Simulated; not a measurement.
# Hg2Ir2, HSE06 with spin-orbit coupling: a self-consistent calculation at fixed positions

Program: an electronic-structure code (development build), plane waves with its own PAW datasets. The cell is a known structure type with other elements put in, then strained and with its atoms displaced. It was generated, and needn't be a real material.

## Input

Lengths are in Å, energies in eV and positions fractional. Keys for the starting density, mixing and convergence are left out.

```yaml
crystal:
  lattice:
    - [4.203305, 0.021243, -0.016356]
    - [0.021243, 4.311231, -0.044511]
    - [-0.015457, -0.042064, 4.038072]
  atoms:
    - { symbol: Hg, position: [0.990606, 0.438253, 0.490388] }
    - { symbol: Hg, position: [0.442546, 0.99073, 0.502863] }
    - { symbol: Ir, position: [0.044544, 0.999032, 0.059653] }
    - { symbol: Ir, position: [0.533652, 0.484265, 0.929105] }
kpoints:
  mp_grid: { grid: [3, 3, 3], shift: [0, 0, 0] }
magnetization:
  noncollinear: true
  spin_orbit: true
scf:
  occupations: { method: cold, width: 0.0225 }
hamiltonian:
  pseudopotentials: { kind: paw_fr }
  xc: hse06
basis:
  ecutwfc: 420
```

## Result

The hybrid ran on the mesh above. Its free energy and density were then corrected to a 4×4×5 mesh, by adding the change that a PBE run showed between the two meshes.

- Free energy: -51554.5201 eV per cell, -12888.6300 eV per atom (its zero depends on the PAW datasets)
- Valence electrons: 74
- k-points at the start of the run: 14
- Spin: spinor wavefunctions, with every site's spin moment under 0.01 μB

Electrons near each atom are the smooth valence density's integral over a sphere (radii in Å: Hg 1.40, Ir 1.40). The spheres may overlap, only waves up to 11 Å⁻¹ are summed, and the values aren't ionic charges.

| Atom | Electrons |
|---|---|
| Hg 1 | 18.81 |
| Hg 2 | 18.86 |
| Ir 3 | 15.89 |
| Ir 4 | 15.75 |

Long-wave Fourier components of the smooth valence density, as its integral over the cell times exp(-iG·r), in electrons:

| h k l | d, Å | Re | Im |
|---|---|---|---|
| 0 1 0 | 4.310 | 1.20 | -6.22 |
| 1 0 0 | 4.203 | 0.75 | -5.41 |
| 0 0 1 | 4.037 | -7.37 | 0.16 |
| 1 1 0 | 3.024 | -3.21 | -14.4 |
| 1 -1 0 | 2.994 | -4.73 | -5.55 |
| 0 1 -1 | 2.978 | -0.72 | 10.1 |
| 1 0 -1 | 2.923 | 1.14 | 11.4 |
| 0 1 1 | 2.917 | -0.44 | -3.78 |
| 1 0 1 | 2.901 | -2.37 | -5.50 |
| 1 1 -1 | 2.444 | 33.0 | 4.81 |
| 1 -1 1 | 2.416 | 32.9 | -3.52 |
| 1 1 1 | 2.398 | 31.0 | 6.61 |
| 1 -1 -1 | 2.395 | 31.7 | -5.16 |
| 0 2 0 | 2.155 | 27.7 | 8.42 |

This state isn't known to be the ground state.
